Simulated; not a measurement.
# Ba2Co2S4, r2SCAN +U: a self-consistent calculation at fixed positions

Program: an electronic-structure code (development build), plane waves with its own PAW datasets. The cell matches entry 2010018 of the Crystallography Open Database, at 1.037 times its volume per atom.

## Input

Lengths are in Å, energies in eV and positions fractional. Keys for the starting density, mixing and convergence are left out.

```yaml
crystal:
  lattice:
    - [4.62864899, 0.0, 0.0]
    - [0.0, 9.04575465, 0.0]
    - [-0.0347174, 0.0, 4.6254809]
  atoms:
    - { symbol: Ba, position: [0.75, 0.1976, 0.75] }
    - { symbol: Ba, position: [0.25, 0.8024, 0.25] }
    - { symbol: Co, position: [0.75, 0.5938, 0.75], spin: 3.0 }
    - { symbol: Co, position: [0.25, 0.4062, 0.25], spin: -3.0 }
    - { symbol: S, position: [0.75, 0.849, 0.75] }
    - { symbol: S, position: [0.25, 0.151, 0.25] }
    - { symbol: S, position: [0.75, 0.5, 0.25] }
    - { symbol: S, position: [0.25, 0.5, 0.75] }
kpoints:
  mp_grid: { grid: [4, 2, 4], shift: [0.0, 0.5, 0.5] }
magnetization:
  spin_polarized: true
scf:
  occupations: { method: fermi_dirac }
hamiltonian:
  pseudopotentials: { kind: paw }
  xc: r2scan
  hubbard:
    projectors: all-electron-ortho-atomic
    sites: [{ species: Co, l: d, u_eff: 1.36 }]
basis:
  ecutwfc: 500
```

## Result

- Free energy: -25825.5993 eV per cell, -3228.1999 eV per atom (its zero depends on the PAW datasets)
- Energy extrapolated to zero smearing: -25825.5885 eV per cell
- Valence electrons: 78
- k-points at the start of the run: 8
- Spin: collinear
- Total spin moment of the cell: about 0.0 μB

Electrons near each atom are the smooth valence density's integral over a sphere (radii in Å: Ba 1.40, Co 1.39, S 1.32). The spheres may overlap, only waves up to 11 Å⁻¹ are summed, and the values aren't ionic charges. The spin moments are the program's own, from other spheres that don't overlap.

| Atom | Electrons | Spin moment, μB |
|---|---|---|
| Ba 1 | 7.31 | 0.01 |
| Ba 2 | 7.31 | -0.01 |
| Co 3 | 16.29 | 2.46 |
| Co 4 | 16.29 | -2.46 |
| S 5 | 5.38 | 0.04 |
| S 6 | 5.38 | -0.05 |
| S 7 | 5.47 | 0.00 |
| S 8 | 5.47 | 0.00 |

Long-wave Fourier components of the smooth valence density, as the integral over the cell of the density times exp(-iG·r), in electrons:

| h k l | d, Å | Re | Im |
|---|---|---|---|
| 0 1 0 | 9.046 | -26.1 | 0.00 |
| 0 2 0 | 4.523 | 7.60 | 0.00 |
| 1 1 0 | 4.120 | -12.3 | 0.00 |
| 1 -1 0 | 4.120 | 12.3 | 0.00 |
| 0 1 1 | 4.118 | -12.3 | 0.00 |
| 0 1 -1 | 4.118 | 12.3 | 0.00 |
| 1 0 -1 | 3.284 | 33.9 | 0.00 |
| 1 0 1 | 3.260 | -33.7 | 0.00 |
| 1 2 0 | 3.235 | 22.8 | 0.00 |
| 1 -2 0 | 3.235 | -22.8 | 0.00 |
| 0 2 1 | 3.234 | 22.8 | 0.00 |
| 0 2 -1 | 3.234 | -22.8 | 0.00 |
| 1 1 -1 | 3.087 | -9.74 | -0.02 |
| 1 -1 -1 | 3.087 | -9.74 | 0.02 |

This state isn't known to be the ground state.
